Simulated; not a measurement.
# Ag2F2Cl, a composed functional: a self-consistent calculation at fixed positions

Program: an electronic-structure code (development build), plane waves with its own PAW datasets. The cell is a crystal's, with a point defect. It was generated, and needn't be a real material.

## Input

Lengths are in Å, energies in eV and positions fractional. Keys for the starting density, mixing and convergence are left out.

```yaml
crystal:
  lattice:
    - [-2.843488, 5.891455, 2.779788]
    - [2.63781, -0.023529, 2.621168]
    - [2.684849, 2.901692, -0.070567]
  atoms:
    - { symbol: Ag, position: [0.986751, 0.903004, 0.040823] }
    - { symbol: Ag, position: [0.476777, 0.496132, 0.042464] }
    - { symbol: F, position: [0.222941, 0.753094, 0.525895] }
    - { symbol: F, position: [0.765046, 0.2681, 0.46857] }
    - { symbol: Cl, position: [0.117796, 0.345952, 0.225823] }
kpoints:
  mp_grid: { grid: [3, 6, 6], shift: [0.0, 0.5, 0.5] }
magnetization:
  spin_polarized: false
scf:
  occupations: { method: fermi_dirac, width: 0.0467 }
  lower_state_search: "off"
hamiltonian:
  pseudopotentials: { kind: paw }
  xc: { exchange: rpbe, correlation: pbe }
basis:
  ecutwfc: 420
```

## Result

- Free energy: -17896.4284 eV per cell, -3579.2857 eV per atom (its zero depends on the PAW datasets)
- Energy extrapolated to zero smearing: -17896.4161 eV per cell
- Valence electrons: 59
- k-points at the start of the run: 54
- Spin: not polarised

Electrons near each atom are the smooth valence density's integral over a sphere (radii in Å: Ag 1.40, F 0.96, Cl 1.28). The spheres may overlap, only waves up to 11 Å⁻¹ are summed, and the values aren't ionic charges.

| Atom | Electrons |
|---|---|
| Ag 1 | 18.12 |
| Ag 2 | 17.80 |
| F 3 | 6.65 |
| F 4 | 6.63 |
| Cl 5 | 6.46 |

Long-wave Fourier components of the smooth valence density, as its integral over the cell times exp(-iG·r), in electrons:

| h k l | d, Å | Re | Im |
|---|---|---|---|
| 1 0 0 | 6.576 | 6.32 | -5.09 |
| 1 0 1 | 3.476 | -1.89 | -4.22 |
| 2 0 0 | 3.288 | 15.4 | 1.38 |
| 0 0 1 | 3.240 | 15.0 | -10.9 |
| 0 1 0 | 3.227 | -5.13 | 4.10 |
| 0 1 1 | 3.223 | -5.38 | 9.54 |
| 1 -1 0 | 3.156 | 13.6 | -2.44 |
| 1 1 1 | 3.123 | 12.1 | 7.75 |
| 2 0 1 | 2.929 | 32.4 | -0.61 |
| 1 -1 -1 | 2.709 | 29.3 | 3.02 |
| 1 1 0 | 2.693 | 27.8 | 8.49 |
| 2 -1 0 | 2.574 | -0.70 | -6.39 |
| 1 0 -1 | 2.548 | -0.75 | 0.73 |
| 2 1 1 | 2.539 | -1.84 | 7.23 |

This state isn't known to be the ground state.
